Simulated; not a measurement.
# PbBr3Cs, PBE: a self-consistent calculation at fixed positions

Program: an electronic-structure code (development build), plane waves with its own PAW datasets. The cell is a known structure type with other elements put in, at an estimated volume. It was generated, and needn't be a real material.

## Input

Lengths are in Å, energies in eV and positions fractional. Keys for the starting density, mixing and convergence are left out.

```yaml
crystal:
  lattice:
    - [5.877344, 0.0, 0.0]
    - [0.0, 5.877344, 0.0]
    - [0.0, 0.0, 5.877344]
  atoms:
    - { symbol: Pb, position: [0.5, 0.5, 0.5] }
    - { symbol: Br, position: [0.0, 0.5, 0.5] }
    - { symbol: Br, position: [0.5, 0.0, 0.5] }
    - { symbol: Br, position: [0.5, 0.5, 0.0] }
    - { symbol: Cs, position: [0.0, 0.0, 0.0] }
kpoints:
  mp_grid: { grid: [3, 3, 3], shift: [0.5, 0.5, 0.5] }
magnetization:
  spin_polarized: false
scf:
  occupations: { method: fermi_dirac }
  lower_state_search: "off"
hamiltonian:
  pseudopotentials: { kind: paw }
  xc: pbe
basis:
  ecutwfc: 420
```

## Result

- Free energy: -25933.0930 eV per cell, -5186.6186 eV per atom (its zero depends on the PAW datasets)
- Energy extrapolated to zero smearing: -25933.0929 eV per cell
- Valence electrons: 44
- k-points at the start of the run: 4
- Spin: not polarised

Electrons near each atom are the smooth valence density's integral over a sphere (radii in Å: Pb 1.40, Br 1.40, Cs 1.40). The spheres may overlap, only waves up to 11 Å⁻¹ are summed, and the values aren't ionic charges.

| Atom | Electrons |
|---|---|
| Pb 1 | 11.85 |
| Br 2 | 6.09 |
| Br 3 | 6.09 |
| Br 4 | 6.09 |
| Cs 5 | 6.66 |

Long-wave Fourier components of the smooth valence density, as its integral over the cell times exp(-iG·r), in electrons:

| h k l | d, Å | Re | Im |
|---|---|---|---|
| 0 0 1 | 5.877 | -10.6 | 0.00 |
| 0 1 0 | 5.877 | -10.6 | 0.00 |
| 1 0 0 | 5.877 | -10.6 | 0.00 |
| 0 1 1 | 4.156 | 9.94 | 0.00 |
| 0 1 -1 | 4.156 | 9.94 | 0.00 |
| 1 0 1 | 4.156 | 9.94 | 0.00 |
| 1 0 -1 | 4.156 | 9.94 | 0.00 |
| 1 1 0 | 4.156 | 9.94 | 0.00 |
| 1 -1 0 | 4.156 | 9.94 | 0.00 |
| 1 1 1 | 3.393 | 6.00 | 0.00 |
| 1 1 -1 | 3.393 | 6.00 | 0.00 |
| 1 -1 1 | 3.393 | 6.00 | 0.00 |
| 1 -1 -1 | 3.393 | 6.00 | 0.00 |
| 0 0 2 | 2.939 | 18.5 | 0.00 |

This state isn't known to be the ground state.
